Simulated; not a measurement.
# ScPt3, revPBE with spin-orbit coupling: a self-consistent calculation at fixed positions

Program: an electronic-structure code (development build), plane waves with its own PAW datasets. The cell matches entry 1538060 of the Crystallography Open Database, at 1.038 times its volume per atom.

## Input

Lengths are in Å, energies in eV and positions fractional. Keys for the starting density, mixing and convergence are left out.

```yaml
crystal:
  lattice:
    - [4.007975, 0.0, 0.0]
    - [0.0, 4.007975, 0.0]
    - [0.0, 0.0, 4.007975]
  atoms:
    - { symbol: Sc, position: [0.0, 0.0, 0.0] }
    - { symbol: Pt, position: [0.0, 0.5, 0.5] }
    - { symbol: Pt, position: [0.5, 0.0, 0.5] }
    - { symbol: Pt, position: [0.5, 0.5, 0.0] }
kpoints:
  mp_grid: { grid: [5, 5, 5], shift: [0.0, 0.0, 0.0] }
magnetization:
  noncollinear: true
  spin_orbit: true
scf:
  occupations: { method: fermi_dirac }
hamiltonian:
  pseudopotentials: { kind: paw_fr }
  xc: revpbe
basis:
  ecutwfc: 420
```

## Result

- Free energy: -39845.2250 eV per cell, -9961.3062 eV per atom (its zero depends on the PAW datasets)
- Energy extrapolated to zero smearing: -39845.1823 eV per cell
- Valence electrons: 65
- k-points at the start of the run: 10
- Spin: spinor wavefunctions, with every site's spin moment under 0.01 μB

Electrons near each atom are the smooth valence density's integral over a sphere (radii in Å: Sc 1.40, Pt 1.40). The spheres may overlap, only waves up to 11 Å⁻¹ are summed, and the values aren't ionic charges.

| Atom | Electrons |
|---|---|
| Sc 1 | 9.77 |
| Pt 2 | 17.04 |
| Pt 3 | 17.04 |
| Pt 4 | 17.04 |

Long-wave Fourier components of the smooth valence density, as its integral over the cell times exp(-iG·r), in electrons:

| h k l | d, Å | Re | Im |
|---|---|---|---|
| 0 0 1 | 4.008 | -5.61 | 0.00 |
| 0 1 0 | 4.008 | -5.61 | 0.00 |
| 1 0 0 | 4.008 | -5.61 | 0.00 |
| 0 1 1 | 2.834 | -4.27 | 0.00 |
| 0 1 -1 | 2.834 | -4.27 | 0.00 |
| 1 0 1 | 2.834 | -4.27 | 0.00 |
| 1 0 -1 | 2.834 | -4.27 | 0.00 |
| 1 1 0 | 2.834 | -4.27 | 0.00 |
| 1 -1 0 | 2.834 | -4.27 | 0.00 |
| 1 1 1 | 2.314 | 28.8 | 0.00 |
| 1 1 -1 | 2.314 | 28.8 | 0.00 |
| 1 -1 1 | 2.314 | 28.8 | 0.00 |
| 1 -1 -1 | 2.314 | 28.8 | 0.00 |
| 0 0 2 | 2.004 | 23.2 | 0.00 |

This state isn't known to be the ground state.
